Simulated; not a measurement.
# Re8C4, a composed functional: a self-consistent calculation at fixed positions

Program: an electronic-structure code (development build), plane waves with its own PAW datasets. The cell is a known structure type with other elements put in, at an estimated volume. It was generated, and needn't be a real material.

## Input

Lengths are in Å, energies in eV and positions fractional. Keys for the starting density, mixing and convergence are left out.

```yaml
crystal:
  lattice:
    - [2.49638063, 4.09228144, 0.0]
    - [2.49638063, -4.09228144, 0.0]
    - [0.0, 0.0, -7.54263613]
  atoms:
    - { symbol: Re, position: [0.0, 0.0, 0.0] }
    - { symbol: Re, position: [0.0, 0.0, 0.5] }
    - { symbol: C, position: [0.333, 0.667, 0.937] }
    - { symbol: C, position: [0.667, 0.333, 0.437] }
    - { symbol: C, position: [0.667, 0.333, 0.063] }
    - { symbol: C, position: [0.333, 0.667, 0.563] }
    - { symbol: Re, position: [0.333, 0.167, 0.75] }
    - { symbol: Re, position: [0.667, 0.833, 0.25] }
    - { symbol: Re, position: [0.167, 0.333, 0.25] }
    - { symbol: Re, position: [0.833, 0.667, 0.75] }
    - { symbol: Re, position: [0.833, 0.167, 0.75] }
    - { symbol: Re, position: [0.167, 0.833, 0.25] }
kpoints:
  mp_grid: { grid: [4, 4, 3], shift: [0.0, 0.0, 0.5] }
magnetization:
  spin_polarized: false
scf:
  occupations: { method: fermi_dirac }
  lower_state_search: "off"
hamiltonian:
  pseudopotentials: { kind: paw }
  xc: { exchange: r2scan, correlation: pbesol }
basis:
  ecutwfc: 500
```

## Result

- Free energy: -88120.3862 eV per cell, -7343.3655 eV per atom (its zero depends on the PAW datasets)
- Energy extrapolated to zero smearing: -88120.2492 eV per cell
- Valence electrons: 136
- k-points at the start of the run: 14
- Spin: not polarised

Electrons near each atom are the smooth valence density's integral over a sphere (radii in Å: Re 1.40, C 1.06). The spheres may overlap, only waves up to 11 Å⁻¹ are summed, and the values aren't ionic charges.

| Atom | Electrons |
|---|---|
| Re 1 | 14.93 |
| Re 2 | 14.93 |
| C 3 | 3.22 |
| C 4 | 3.22 |
| C 5 | 3.22 |
| C 6 | 3.22 |
| Re 7 | 14.59 |
| Re 8 | 14.59 |
| Re 9 | 14.59 |
| Re 10 | 14.59 |
| Re 11 | 14.80 |
| Re 12 | 14.80 |

Long-wave Fourier components of the smooth valence density, as its integral over the cell times exp(-iG·r), in electrons:

| h k l | d, Å | Re | Im |
|---|---|---|---|
| 0 1 0 | 4.262 | 26.9 | 0.00 |
| 1 0 0 | 4.262 | 26.9 | 0.00 |
| 1 -1 0 | 4.092 | 26.3 | 0.00 |
| 0 0 2 | 3.771 | -32.7 | 0.00 |
| 0 1 1 | 3.711 | 13.7 | 0.00 |
| 0 1 -1 | 3.711 | -13.7 | 0.00 |
| 1 0 1 | 3.711 | -13.7 | 0.00 |
| 1 0 -1 | 3.711 | 13.7 | 0.00 |
| 1 -1 1 | 3.597 | 13.3 | 0.00 |
| 1 -1 -1 | 3.597 | -13.3 | 0.00 |
| 0 1 2 | 2.824 | 4.72 | 0.00 |
| 0 1 -2 | 2.824 | 4.72 | 0.00 |
| 1 0 2 | 2.824 | 4.72 | 0.00 |
| 1 0 -2 | 2.824 | 4.72 | 0.00 |

This state isn't known to be the ground state.
